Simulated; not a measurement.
# Te10Hf2, a composed functional: a self-consistent calculation at fixed positions

Program: an electronic-structure code (development build), plane waves with its own PAW datasets. The cell is strained, with displaced atoms. It was generated, and needn't be a real material.

## Input

Lengths are in Å, energies in eV and positions fractional. Keys for the starting density, mixing and convergence are left out.

```yaml
crystal:
  lattice:
    - [4.038621, 0.017177, -0.037415]
    - [1.987994, -7.414279, -0.012392]
    - [0.129258, 0.011967, -13.744412]
  atoms:
    - { symbol: Te, position: [0.664174, 0.66486, 0.739439] }
    - { symbol: Te, position: [0.342635, 0.339405, 0.252625] }
    - { symbol: Te, position: [0.236241, 0.58574, 0.560802] }
    - { symbol: Te, position: [0.841454, 0.416319, 0.062986] }
    - { symbol: Te, position: [0.777874, 0.417769, 0.43407] }
    - { symbol: Te, position: [0.220389, 0.563549, 0.94786] }
    - { symbol: Hf, position: [0.358662, 0.33703, 0.75954] }
    - { symbol: Hf, position: [0.719356, 0.601559, 0.252139] }
    - { symbol: Te, position: [0.916502, 0.153684, 0.866774] }
    - { symbol: Te, position: [0.060302, 0.838833, 0.351516] }
    - { symbol: Te, position: [0.060527, 0.861474, 0.140692] }
    - { symbol: Te, position: [0.916111, 0.139184, 0.661651] }
kpoints:
  mp_grid: { grid: [5, 3, 2], shift: [0.0, 0.5, 0.0] }
magnetization:
  spin_polarized: false
scf:
  occupations: { method: cold, width: 0.0545 }
  lower_state_search: "off"
hamiltonian:
  pseudopotentials: { kind: paw }
  xc: { exchange: r2scan, correlation: pbe }
basis:
  ecutwfc: 500
```

## Result

- Free energy: -101410.6040 eV per cell, -8450.8837 eV per atom (its zero depends on the PAW datasets)
- Energy extrapolated to zero smearing: -101410.6040 eV per cell
- Valence electrons: 212
- k-points at the start of the run: 16
- Spin: not polarised

Electrons near each atom are the smooth valence density's integral over a sphere (radii in Å: Te 1.40, Hf 1.40). The spheres may overlap, only waves up to 11 Å⁻¹ are summed, and the values aren't ionic charges.

| Atom | Electrons |
|---|---|
| Te 1 | 14.05 |
| Te 2 | 14.20 |
| Te 3 | 13.98 |
| Te 4 | 14.12 |
| Te 5 | 14.09 |
| Te 6 | 14.10 |
| Hf 7 | 23.85 |
| Hf 8 | 23.88 |
| Te 9 | 14.15 |
| Te 10 | 14.08 |
| Te 11 | 14.03 |
| Te 12 | 14.17 |

Long-wave Fourier components of the smooth valence density, as its integral over the cell times exp(-iG·r), in electrons:

| h k l | d, Å | Re | Im |
|---|---|---|---|
| 0 0 1 | 13.743 | 3.09 | -1.31 |
| 0 1 0 | 7.423 | -62.8 | -6.90 |
| 0 0 2 | 6.871 | -49.2 | 2.31 |
| 0 1 -1 | 6.535 | -34.6 | -14.4 |
| 0 1 1 | 6.527 | 36.6 | 2.54 |
| 0 1 -2 | 5.046 | -4.54 | 8.58 |
| 0 1 2 | 5.038 | 7.92 | 2.83 |
| 0 0 3 | 4.581 | 5.52 | -2.65 |
| 1 0 0 | 3.905 | 23.4 | 5.65 |
| 0 1 -3 | 3.901 | 14.0 | 11.3 |
| 0 1 3 | 3.896 | -16.5 | -1.30 |
| 1 1 0 | 3.888 | 25.1 | 3.74 |
| 1 0 1 | 3.775 | 22.3 | -13.8 |
| 1 1 1 | 3.759 | -19.8 | 4.57 |

This state isn't known to be the ground state.
